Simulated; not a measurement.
# Si2Sb2Ta2, r2SCAN: a self-consistent calculation at fixed positions

Program: an electronic-structure code (development build), plane waves with its own PAW datasets. The cell is a known structure type with other elements put in, then strained and with its atoms displaced. It was generated, and needn't be a real material.

## Input

Lengths are in Å, energies in eV and positions fractional. Keys for the starting density, mixing and convergence are left out.

```yaml
crystal:
  lattice:
    - [3.674929, -0.031598, -0.058435]
    - [-0.031598, 3.603035, -0.048274]
    - [-0.131217, -0.1084, 7.591784]
  atoms:
    - { symbol: Si, position: [0.000904, 0.009399, 0.994042] }
    - { symbol: Si, position: [0.503687, 0.504654, 0.998396] }
    - { symbol: Sb, position: [0.508573, 0.982685, 0.613103] }
    - { symbol: Sb, position: [0.998504, 0.495266, 0.389022] }
    - { symbol: Ta, position: [0.486926, 0.992324, 0.26058] }
    - { symbol: Ta, position: [0.007911, 0.522432, 0.735697] }
kpoints:
  mp_grid: { grid: [5, 5, 3], shift: [0.0, 0.0, 0.0] }
magnetization:
  spin_polarized: false
scf:
  occupations: { method: cold, width: 0.0146 }
  lower_state_search: "off"
hamiltonian:
  pseudopotentials: { kind: paw }
  xc: r2scan
basis:
  ecutwfc: 500
```

## Result

- Free energy: -34165.3028 eV per cell, -5694.2171 eV per atom (its zero depends on the PAW datasets)
- Energy extrapolated to zero smearing: -34165.3028 eV per cell
- Valence electrons: 64
- k-points at the start of the run: 38
- Spin: not polarised

Electrons near each atom are the smooth valence density's integral over a sphere (radii in Å: Si 1.40, Sb 1.40, Ta 1.40). The spheres may overlap, only waves up to 11 Å⁻¹ are summed, and the values aren't ionic charges.

| Atom | Electrons |
|---|---|
| Si 1 | 3.65 |
| Si 2 | 3.64 |
| Sb 3 | 13.61 |
| Sb 4 | 13.60 |
| Ta 5 | 11.52 |
| Ta 6 | 11.60 |

Long-wave Fourier components of the smooth valence density, as its integral over the cell times exp(-iG·r), in electrons:

| h k l | d, Å | Re | Im |
|---|---|---|---|
| 0 0 1 | 7.587 | -15.9 | 0.27 |
| 0 0 2 | 3.793 | -9.44 | -0.26 |
| 1 0 0 | 3.673 | 0.05 | -0.43 |
| 0 1 0 | 3.602 | 0.00 | 2.32 |
| 1 0 -1 | 3.350 | 0.26 | -2.81 |
| 0 1 -1 | 3.289 | 1.84 | 1.49 |
| 1 0 1 | 3.263 | -0.78 | 1.87 |
| 0 1 1 | 3.219 | -1.24 | -2.75 |
| 1 0 -2 | 2.684 | -0.14 | -13.4 |
| 0 1 -2 | 2.649 | -1.50 | 12.9 |
| 1 0 2 | 2.595 | 0.57 | 14.6 |
| 1 -1 0 | 2.595 | -25.2 | 0.76 |
| 0 1 2 | 2.576 | 0.89 | -14.5 |
| 1 1 0 | 2.549 | -24.7 | -0.47 |

This state isn't known to be the ground state.
